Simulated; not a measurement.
# Nd2O2Cl2, a composed functional: a self-consistent calculation at fixed positions

Program: an electronic-structure code (development build), plane waves with its own PAW datasets. The cell is a known structure type with other elements put in, at an estimated volume. It was generated, and needn't be a real material.

## Input

Lengths are in Å, energies in eV and positions fractional. Keys for the starting density, mixing and convergence are left out.

```yaml
crystal:
  lattice:
    - [3.8631, 0.0, 0.0]
    - [0.0, 3.8631, 0.0]
    - [0.0, 0.0, 7.3271]
  atoms:
    - { symbol: Nd, position: [0.0, 0.5, 0.16], spin: 3.0 }
    - { symbol: Nd, position: [0.5, 0.0, 0.84], spin: -3.0 }
    - { symbol: O, position: [0.0, 0.0, 0.0] }
    - { symbol: O, position: [0.5, 0.5, 0.0] }
    - { symbol: Cl, position: [0.0, 0.5, 0.64] }
    - { symbol: Cl, position: [0.5, 0.0, 0.36] }
kpoints:
  mp_grid: { grid: [5, 5, 3], shift: [0, 0, 0] }
magnetization:
  spin_polarized: true
scf:
  occupations: { method: fermi_dirac }
hamiltonian:
  pseudopotentials: { kind: paw }
  xc:
    exchange: pbe
    correlation: pbe
    exx: [{ coeff: 0.322, omega: 0.511 }, { coeff: 0.039 }]
basis:
  ecutwfc: 420
```

## Result

- Free energy: -17977.9393 eV per cell, -2996.3232 eV per atom (its zero depends on the PAW datasets)
- Energy extrapolated to zero smearing: -17977.9393 eV per cell
- Valence electrons: 54
- k-points at the start of the run: 12
- Spin: collinear
- Total spin moment of the cell: about 0.0 μB

Electrons near each atom are the smooth valence density's integral over a sphere (radii in Å: Nd 1.40, O 0.95, Cl 1.28). The spheres may overlap, only waves up to 11 Å⁻¹ are summed, and the values aren't ionic charges. The spin moments are the program's own, from other spheres that don't overlap.

| Atom | Electrons | Spin moment, μB |
|---|---|---|
| Nd 1 | 11.59 | 2.87 |
| Nd 2 | 11.59 | -2.87 |
| O 3 | 5.84 | 0.00 |
| O 4 | 5.84 | 0.00 |
| Cl 5 | 6.27 | 0.01 |
| Cl 6 | 6.27 | -0.01 |

Long-wave Fourier components of the smooth valence density, as its integral over the cell times exp(-iG·r), in electrons:

| h k l | d, Å | Re | Im |
|---|---|---|---|
| 0 0 1 | 7.327 | 16.4 | 0.00 |
| 0 0 2 | 3.664 | 1.69 | 0.00 |
| 0 1 1 | 3.417 | 0.00 | 6.27 |
| 0 1 -1 | 3.417 | 0.00 | -6.27 |
| 1 0 1 | 3.417 | 0.00 | -6.27 |
| 1 0 -1 | 3.417 | 0.00 | 6.27 |
| 1 1 0 | 2.732 | -9.00 | 0.00 |
| 1 -1 0 | 2.732 | -9.01 | 0.00 |
| 0 1 2 | 2.658 | 0.00 | 15.8 |
| 0 1 -2 | 2.658 | 0.00 | -15.8 |
| 1 0 2 | 2.658 | 0.00 | -15.8 |
| 1 0 -2 | 2.658 | 0.00 | 15.8 |
| 1 1 1 | 2.559 | 5.99 | 0.00 |
| 1 1 -1 | 2.559 | 5.99 | 0.00 |

This state isn't known to be the ground state. An open f shell has many self-consistent states, and a run often ends in a higher one.
